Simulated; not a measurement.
# BaLu, r2SCAN: a self-consistent calculation at fixed positions

Program: an electronic-structure code (development build), plane waves with its own PAW datasets. The cell is a known structure type with other elements put in, then strained and with its atoms displaced. It was generated, and needn't be a real material.

## Input

Lengths are in Å, energies in eV and positions fractional. Keys for the starting density, mixing and convergence are left out.

```yaml
crystal:
  lattice:
    - [3.927905, -0.060222, 0.053657]
    - [-0.060222, 3.839976, -0.110794]
    - [0.053657, -0.110794, 3.941713]
  atoms:
    - { symbol: Ba, position: [0.511783, 0.465878, 0.509008] }
    - { symbol: Lu, position: [0.040973, 0.992442, 0.017472] }
kpoints:
  mp_grid: { grid: [5, 5, 5], shift: [0.5, 0.5, 0.5] }
magnetization:
  spin_polarized: false
scf:
  occupations: { method: fermi_dirac, width: 0.0416 }
  lower_state_search: "off"
hamiltonian:
  pseudopotentials: { kind: paw }
  xc: r2scan
basis:
  ecutwfc: 500
```

## Result

- Free energy: -20706.7268 eV per cell, -10353.3634 eV per atom (its zero depends on the PAW datasets)
- Energy extrapolated to zero smearing: -20706.7236 eV per cell
- Valence electrons: 35
- k-points at the start of the run: 63
- Spin: not polarised

Electrons near each atom are the smooth valence density's integral over a sphere (radii in Å: Ba 1.40, Lu 1.40). The spheres may overlap, only waves up to 11 Å⁻¹ are summed, and the values aren't ionic charges.

| Atom | Electrons |
|---|---|
| Ba 1 | 7.57 |
| Lu 2 | 22.91 |

Long-wave Fourier components of the smooth valence density, as its integral over the cell times exp(-iG·r), in electrons:

| h k l | d, Å | Re | Im |
|---|---|---|---|
| 0 0 1 | 3.936 | 14.4 | -1.86 |
| 1 0 0 | 3.925 | 13.9 | -4.60 |
| 0 1 0 | 3.834 | 14.5 | -0.12 |
| 0 1 -1 | 2.827 | 19.1 | 3.38 |
| 1 0 1 | 2.816 | 18.3 | -6.29 |
| 1 -1 0 | 2.785 | 18.3 | -5.72 |
| 1 0 -1 | 2.744 | 18.8 | -2.43 |
| 1 1 0 | 2.703 | 18.3 | -2.97 |
| 0 1 1 | 2.672 | 18.5 | -0.58 |
| 1 -1 1 | 2.340 | 11.4 | -5.18 |
| 1 1 -1 | 2.251 | 12.3 | -1.72 |
| 1 -1 -1 | 2.212 | 12.0 | -2.31 |
| 1 1 1 | 2.206 | 11.5 | -4.44 |
| 0 0 2 | 1.968 | 13.1 | -2.83 |

This state isn't known to be the ground state.
